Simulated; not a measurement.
# Mg4Sn4Ga4, a composed functional: a self-consistent calculation at fixed positions

Program: an electronic-structure code (development build), plane waves with its own PAW datasets. The cell is a known structure type with other elements put in, then strained and with its atoms displaced. It was generated, and needn't be a real material.

## Input

Lengths are in Å, energies in eV and positions fractional. Keys for the starting density, mixing and convergence are left out.

```yaml
crystal:
  lattice:
    - [7.712778, 0.018695, 0.010933]
    - [0.011245, 4.639048, -0.000829]
    - [0.011694, -0.001474, 8.25078]
  atoms:
    - { symbol: Mg, position: [0.631208, 0.220846, 0.081233] }
    - { symbol: Mg, position: [0.846768, 0.74328, 0.58306] }
    - { symbol: Mg, position: [0.157741, 0.239327, 0.424082] }
    - { symbol: Mg, position: [0.359412, 0.733536, 0.925491] }
    - { symbol: Sn, position: [0.272335, 0.232262, 0.119467] }
    - { symbol: Sn, position: [0.216121, 0.738455, 0.59834] }
    - { symbol: Sn, position: [0.767064, 0.266986, 0.380764] }
    - { symbol: Sn, position: [0.714075, 0.768936, 0.902918] }
    - { symbol: Ga, position: [0.511695, 0.249459, 0.69223] }
    - { symbol: Ga, position: [0.9964, 0.726527, 0.169788] }
    - { symbol: Ga, position: [0.006771, 0.251508, 0.80414] }
    - { symbol: Ga, position: [0.485575, 0.767026, 0.311006] }
kpoints:
  mp_grid: { grid: [3, 4, 2], shift: [0.0, 0.5, 0.0] }
magnetization:
  spin_polarized: false
scf:
  occupations: { method: fermi_dirac }
  lower_state_search: "off"
hamiltonian:
  pseudopotentials: { kind: paw }
  xc: { exchange: { pbe: 0.41, slater: 0.59 }, correlation: pbesol }
basis:
  ecutwfc: 420
```

## Result

- Free energy: -46173.7049 eV per cell, -3847.8087 eV per atom (its zero depends on the PAW datasets)
- Energy extrapolated to zero smearing: -46173.6079 eV per cell
- Valence electrons: 148
- k-points at the start of the run: 12
- Spin: not polarised

Electrons near each atom are the smooth valence density's integral over a sphere (radii in Å: Mg 1.40, Sn 1.40, Ga 1.40). The spheres may overlap, only waves up to 11 Å⁻¹ are summed, and the values aren't ionic charges.

| Atom | Electrons |
|---|---|
| Mg 1 | 9.06 |
| Mg 2 | 8.93 |
| Mg 3 | 8.99 |
| Mg 4 | 8.94 |
| Sn 5 | 12.33 |
| Sn 6 | 12.30 |
| Sn 7 | 12.27 |
| Sn 8 | 12.33 |
| Ga 9 | 11.63 |
| Ga 10 | 11.64 |
| Ga 11 | 11.62 |
| Ga 12 | 11.67 |

Long-wave Fourier components of the smooth valence density, as its integral over the cell times exp(-iG·r), in electrons:

| h k l | d, Å | Re | Im |
|---|---|---|---|
| 0 0 1 | 8.251 | 1.21 | -1.79 |
| 1 0 0 | 7.713 | -2.32 | -0.94 |
| 1 0 1 | 5.642 | -9.05 | 3.17 |
| 1 0 -1 | 5.626 | -5.64 | 0.07 |
| 0 1 0 | 4.639 | 0.93 | -0.04 |
| 0 0 2 | 4.125 | -3.16 | -2.79 |
| 0 1 -1 | 4.044 | 4.65 | 2.75 |
| 0 1 1 | 4.043 | 0.12 | 0.70 |
| 1 1 0 | 3.984 | -3.98 | 1.22 |
| 1 -1 0 | 3.967 | -3.60 | -0.10 |
| 2 0 0 | 3.856 | -4.39 | -3.58 |
| 1 0 2 | 3.642 | -13.9 | -4.49 |
| 1 0 -2 | 3.633 | 14.8 | 3.18 |
| 1 1 1 | 3.589 | -11.1 | 4.46 |

This state isn't known to be the ground state.
